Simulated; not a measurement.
# Cs2Co2Cl6, a composed functional: a self-consistent calculation at fixed positions

Program: an electronic-structure code (development build), plane waves with its own PAW datasets. The cell is disordered. It was generated, and needn't be a real material.

## Input

Lengths are in Å, energies in eV and positions fractional. Keys for the starting density, mixing and convergence are left out.

```yaml
crystal:
  lattice:
    - [6.847703, 0.80162, -1.817752]
    - [-1.22906, 5.398012, -0.888943]
    - [1.177017, 0.918151, 6.836863]
  atoms:
    - { symbol: Cs, position: [0.532654, 0.82775, 0.17003] }
    - { symbol: Cs, position: [0.795012, 0.03883, 0.692075] }
    - { symbol: Co, position: [0.902996, 0.561999, 0.961124] }
    - { symbol: Co, position: [0.231619, 0.329826, 0.655418] }
    - { symbol: Cl, position: [0.389596, 0.304942, 0.987257] }
    - { symbol: Cl, position: [0.828994, 0.51871, 0.438601] }
    - { symbol: Cl, position: [0.287227, 0.773307, 0.572468] }
    - { symbol: Cl, position: [0.481861, 0.346683, 0.413629] }
    - { symbol: Cl, position: [0.119632, 0.045464, 0.05636] }
    - { symbol: Cl, position: [0.092462, 0.684362, 0.274893] }
kpoints:
  mp_grid: { grid: [3, 3, 3], shift: [0.0, 0.0, 0.0] }
magnetization:
  spin_polarized: false
scf:
  occupations: { method: fermi_dirac }
  lower_state_search: "off"
hamiltonian:
  pseudopotentials: { kind: paw }
  xc:
    exchange: { pbe: { weight: 1.0, kappa: 0.893, mu: 0.2622 } }
    correlation: lda
total_charge: 2
basis:
  ecutwfc: 420
```

## Result

- Free energy: -28552.8261 eV per cell, -2855.2826 eV per atom (its zero depends on the PAW datasets)
- Energy extrapolated to zero smearing: -28552.5219 eV per cell
- Valence electrons: 92
- k-points at the start of the run: 14
- Spin: not polarised

Electrons near each atom are the smooth valence density's integral over a sphere (radii in Å: Cs 1.40, Co 1.39, Cl 1.28). The spheres may overlap, only waves up to 11 Å⁻¹ are summed, and the values aren't ionic charges.

| Atom | Electrons |
|---|---|
| Cs 1 | 6.69 |
| Cs 2 | 6.66 |
| Co 3 | 15.73 |
| Co 4 | 15.74 |
| Cl 5 | 6.10 |
| Cl 6 | 6.05 |
| Cl 7 | 6.10 |
| Cl 8 | 6.09 |
| Cl 9 | 6.05 |
| Cl 10 | 6.05 |

Long-wave Fourier components of the smooth valence density, as its integral over the cell times exp(-iG·r), in electrons:

| h k l | d, Å | Re | Im |
|---|---|---|---|
| 1 0 0 | 7.095 | 9.93 | -11.3 |
| 0 0 1 | 6.962 | 1.80 | 6.74 |
| 0 1 0 | 5.582 | -19.1 | -3.64 |
| 1 0 -1 | 5.173 | 3.94 | 3.36 |
| 1 0 1 | 4.788 | 15.9 | 15.1 |
| 1 -1 0 | 4.537 | 3.83 | -9.27 |
| 0 1 -1 | 4.513 | -14.7 | 9.21 |
| 1 1 0 | 4.251 | -22.0 | 6.53 |
| 0 1 1 | 4.213 | 14.0 | 4.13 |
| 1 -1 1 | 3.815 | -13.4 | -4.14 |
| 1 1 -1 | 3.801 | -4.66 | 1.78 |
| 1 -1 -1 | 3.788 | 7.61 | -20.9 |
| 2 0 0 | 3.548 | -7.13 | 12.8 |
| 0 0 2 | 3.481 | 12.6 | -9.55 |

This state isn't known to be the ground state.
